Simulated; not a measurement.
# ReV, a composed functional: a self-consistent calculation at fixed positions

Program: an electronic-structure code (development build), plane waves with its own PAW datasets. The cell is a known structure type with other elements put in, then strained and with its atoms displaced. It was generated, and needn't be a real material.

## Input

Lengths are in Å, energies in eV and positions fractional. Keys for the starting density, mixing and convergence are left out.

```yaml
crystal:
  lattice:
    - [2.977414, -0.024789, 0.00164]
    - [-0.024789, 2.964345, -0.012901]
    - [0.00164, -0.012901, 2.975731]
  atoms:
    - { symbol: Re, position: [0.999452, 0.983289, 0.973661], spin: 2.0 }
    - { symbol: V, position: [0.521258, 0.488684, 0.518498], spin: 2.0 }
kpoints:
  mp_grid: { grid: [4, 4, 4], shift: [0, 0, 0] }
magnetization:
  spin_polarized: true
scf:
  occupations: { method: fermi_dirac }
hamiltonian:
  pseudopotentials: { kind: paw }
  xc:
    exchange: pbe
    correlation: pbe
    exx: { coeff: 0.105, omega: 0.202 }
basis:
  ecutwfc: 420
```

## Result

The hybrid ran on the mesh above. Its free energy and density were then corrected to a 6×6×6 mesh, by adding the change that a PBE run showed between the two meshes.

- Free energy: -13780.8797 eV per cell, -6890.4398 eV per atom (its zero depends on the PAW datasets)
- Valence electrons: 28
- k-points at the start of the run: 36
- Spin: collinear, with every site's spin moment under 0.01 μB

Electrons near each atom are the smooth valence density's integral over a sphere (radii in Å: Re 1.40, V 1.40). The spheres may overlap, only waves up to 11 Å⁻¹ are summed, and the values aren't ionic charges.

| Atom | Electrons |
|---|---|
| Re 1 | 14.06 |
| V 2 | 12.99 |

Long-wave Fourier components of the smooth valence density, as its integral over the cell times exp(-iG·r), in electrons:

| h k l | d, Å | Re | Im |
|---|---|---|---|
| 1 0 0 | 2.977 | -0.06 | 1.15 |
| 0 0 1 | 2.976 | -0.20 | 2.35 |
| 0 1 0 | 2.964 | -0.17 | 0.27 |
| 1 -1 0 | 2.118 | 10.9 | -1.73 |
| 0 1 -1 | 2.109 | 10.8 | 0.82 |
| 1 0 1 | 2.106 | 10.7 | -0.65 |
| 1 0 -1 | 2.104 | 10.9 | -0.90 |
| 0 1 1 | 2.091 | 10.6 | 1.04 |
| 1 1 0 | 2.083 | 10.7 | 0.16 |
| 1 -1 1 | 1.731 | -1.11 | 1.67 |
| 1 -1 -1 | 1.720 | -1.44 | -0.45 |
| 1 1 -1 | 1.711 | -1.35 | -0.42 |
| 1 1 1 | 1.702 | -1.40 | 1.65 |
| 2 0 0 | 1.489 | 5.65 | -0.94 |

This state isn't known to be the ground state.
